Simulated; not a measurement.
# CsTa3O10Ca2, a composed functional: a self-consistent calculation at fixed positions

Program: an electronic-structure code (development build), plane waves with its own PAW datasets. The cell is strained, with displaced atoms. It was generated, and needn't be a real material.

## Input

Lengths are in Å, energies in eV and positions fractional. Keys for the starting density, mixing and convergence are left out.

```yaml
crystal:
  lattice:
    - [3.80488057, -0.05060966, -0.00067728]
    - [-0.05060966, 3.7433473, -0.00702851]
    - [-0.00267238, -0.02773261, 15.58400569]
  atoms:
    - { symbol: Cs, position: [0.50116818, 0.44857582, 0.50154196] }
    - { symbol: Ta, position: [0.00550708, 0.99629691, 5.51e-06] }
    - { symbol: Ta, position: [0.99259791, 0.03969824, 0.2832018] }
    - { symbol: Ta, position: [0.04652914, 0.01632194, 0.7237899] }
    - { symbol: O, position: [0.97744988, 0.51574643, 0.25769221] }
    - { symbol: O, position: [0.51119277, 0.98170988, 0.25975721] }
    - { symbol: O, position: [0.97132918, 0.47604615, 0.74265949] }
    - { symbol: O, position: [0.51711896, 0.98303095, 0.74870328] }
    - { symbol: O, position: [0.9907212, 0.98112919, 0.12391962] }
    - { symbol: O, position: [0.98656892, 0.95952076, 0.87541027] }
    - { symbol: O, position: [0.99560337, 0.9927834, 0.385554] }
    - { symbol: O, position: [0.99085511, 0.98699777, 0.60718008] }
    - { symbol: Ca, position: [0.51676583, 0.48522409, 0.14124516] }
    - { symbol: Ca, position: [0.50543908, 0.48560622, 0.85938883] }
    - { symbol: O, position: [0.96627953, 0.51563165, 0.99561772] }
    - { symbol: O, position: [0.54211102, 0.98373651, 0.99146142] }
kpoints:
  mp_grid: { grid: [5, 5, 2], shift: [0.0, 0.5, 0.0] }
magnetization:
  spin_polarized: false
scf:
  occupations: { method: cold, width: 0.1363 }
  lower_state_search: "off"
hamiltonian:
  pseudopotentials: { kind: paw }
  xc: { exchange: rpw86, correlation: pbe }
basis:
  ecutwfc: 420
```

## Result

- Free energy: -45160.5235 eV per cell, -2822.5327 eV per atom (its zero depends on the PAW datasets)
- Energy extrapolated to zero smearing: -45160.5235 eV per cell
- Valence electrons: 128
- k-points at the start of the run: 26
- Spin: not polarised

Electrons near each atom are the smooth valence density's integral over a sphere (radii in Å: Cs 1.40, Ta 1.40, O 0.95, Ca 1.40). The spheres may overlap, only waves up to 11 Å⁻¹ are summed, and the values aren't ionic charges.

| Atom | Electrons |
|---|---|
| Cs 1 | 6.69 |
| Ta 2 | 12.86 |
| Ta 3 | 13.21 |
| Ta 4 | 12.52 |
| O 5 | 5.92 |
| O 6 | 5.87 |
| O 7 | 5.93 |
| O 8 | 5.89 |
| O 9 | 5.76 |
| O 10 | 5.78 |
| O 11 | 6.00 |
| O 12 | 5.71 |
| Ca 13 | 8.39 |
| Ca 14 | 8.42 |
| O 15 | 5.97 |
| O 16 | 5.96 |

Long-wave Fourier components of the smooth valence density, as its integral over the cell times exp(-iG·r), in electrons:

| h k l | d, Å | Re | Im |
|---|---|---|---|
| 0 0 1 | 15.584 | 21.8 | 0.47 |
| 0 0 2 | 7.792 | -15.3 | 2.46 |
| 0 0 3 | 5.195 | 11.9 | 1.31 |
| 0 0 4 | 3.896 | 22.7 | -1.61 |
| 1 0 0 | 3.804 | 26.8 | 4.92 |
| 0 1 0 | 3.742 | 26.7 | -0.73 |
| 1 0 -1 | 3.696 | -1.93 | 3.70 |
| 1 0 1 | 3.695 | 2.70 | 2.40 |
| 0 1 -1 | 3.642 | 0.61 | 2.93 |
| 0 1 1 | 3.636 | -0.26 | 3.23 |
| 1 0 -2 | 3.419 | -4.71 | 1.23 |
| 1 0 2 | 3.418 | -5.85 | 1.31 |
| 0 1 -2 | 3.378 | -5.01 | 0.62 |
| 0 1 2 | 3.369 | -5.57 | 3.17 |

This state isn't known to be the ground state.
